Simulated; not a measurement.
# Pd3Tl3Y3, a composed functional: a self-consistent calculation at fixed positions

Program: an electronic-structure code (development build), plane waves with its own PAW datasets. The cell is a slab in vacuum. It was generated, and needn't be a real material.

## Input

Lengths are in Å, energies in eV and positions fractional. Keys for the starting density, mixing and convergence are left out.

```yaml
crystal:
  lattice:
    - [7.955668, 0.0, 0.0]
    - [-4.017376, 7.794408, 0.0]
    - [0.0, 0.0, 19.3556468]
  atoms:
    - { symbol: Pd, position: [0.043498, 0.079546, 0.47534765] }
    - { symbol: Tl, position: [0.735917, 0.775626, 0.43914833] }
    - { symbol: Tl, position: [0.077713, 0.384688, 0.5158437] }
    - { symbol: Tl, position: [0.332296, 0.174505, 0.55696978] }
    - { symbol: Pd, position: [0.354867, 0.733075, 0.44250556] }
    - { symbol: Pd, position: [0.721141, 0.421788, 0.49944937] }
    - { symbol: "Y", position: [0.48656, 0.628515, 0.56085167] }
    - { symbol: "Y", position: [0.101376, 0.771604, 0.54201659] }
    - { symbol: "Y", position: [0.622807, 0.066363, 0.48138755] }
kpoints:
  mp_grid: { grid: [3, 3, 1], shift: [0.5, 0.5, 0.0] }
magnetization:
  spin_polarized: false
scf:
  occupations: { method: fermi_dirac }
  lower_state_search: "off"
hamiltonian:
  pseudopotentials: { kind: paw }
  xc: { exchange: pbe, correlation: pbe }
efield:
  axis: 3
  dipole_correction: true
basis:
  ecutwfc: 420
```

## Result

- Free energy: -66793.8890 eV per cell, -7421.5432 eV per atom (its zero depends on the PAW datasets)
- Energy extrapolated to zero smearing: -66793.7486 eV per cell
- Valence electrons: 126
- k-points at the start of the run: 5
- Spin: not polarised

Electrons near each atom are the smooth valence density's integral over a sphere (radii in Å: Pd 1.40, Tl 1.40, Y 1.40). The spheres may overlap, only waves up to 11 Å⁻¹ are summed, and the values aren't ionic charges.

| Atom | Electrons |
|---|---|
| Pd 1 | 17.24 |
| Tl 2 | 11.33 |
| Tl 3 | 11.31 |
| Tl 4 | 11.34 |
| Pd 5 | 17.21 |
| Pd 6 | 17.09 |
| Y 7 | 8.79 |
| Y 8 | 8.71 |
| Y 9 | 8.75 |

Long-wave Fourier components of the smooth valence density, as the integral over the cell of the density times exp(-iG·r), in electrons:

| h k l | d, Å | Re | Im |
|---|---|---|---|
| 0 0 1 | 19.356 | -120 | -2.63 |
| 0 0 2 | 9.678 | 102 | 5.20 |
| 0 1 0 | 7.794 | 0.00 | 6.33 |
| 0 1 1 | 7.230 | 8.16 | -8.61 |
| 0 1 -1 | 7.230 | -7.83 | -0.17 |
| 1 -1 0 | 7.101 | 5.16 | 5.63 |
| 1 0 0 | 7.072 | -2.09 | -5.13 |
| 1 -1 1 | 6.666 | 3.25 | -3.64 |
| 1 -1 -1 | 6.666 | -11.9 | -6.08 |
| 1 0 1 | 6.642 | 6.03 | 3.89 |
| 1 0 -1 | 6.642 | -4.49 | 4.30 |
| 0 0 3 | 6.452 | -77.7 | -7.43 |
| 0 1 2 | 6.070 | -14.8 | 7.06 |
| 0 1 -2 | 6.070 | 13.5 | -8.77 |

This state isn't known to be the ground state.
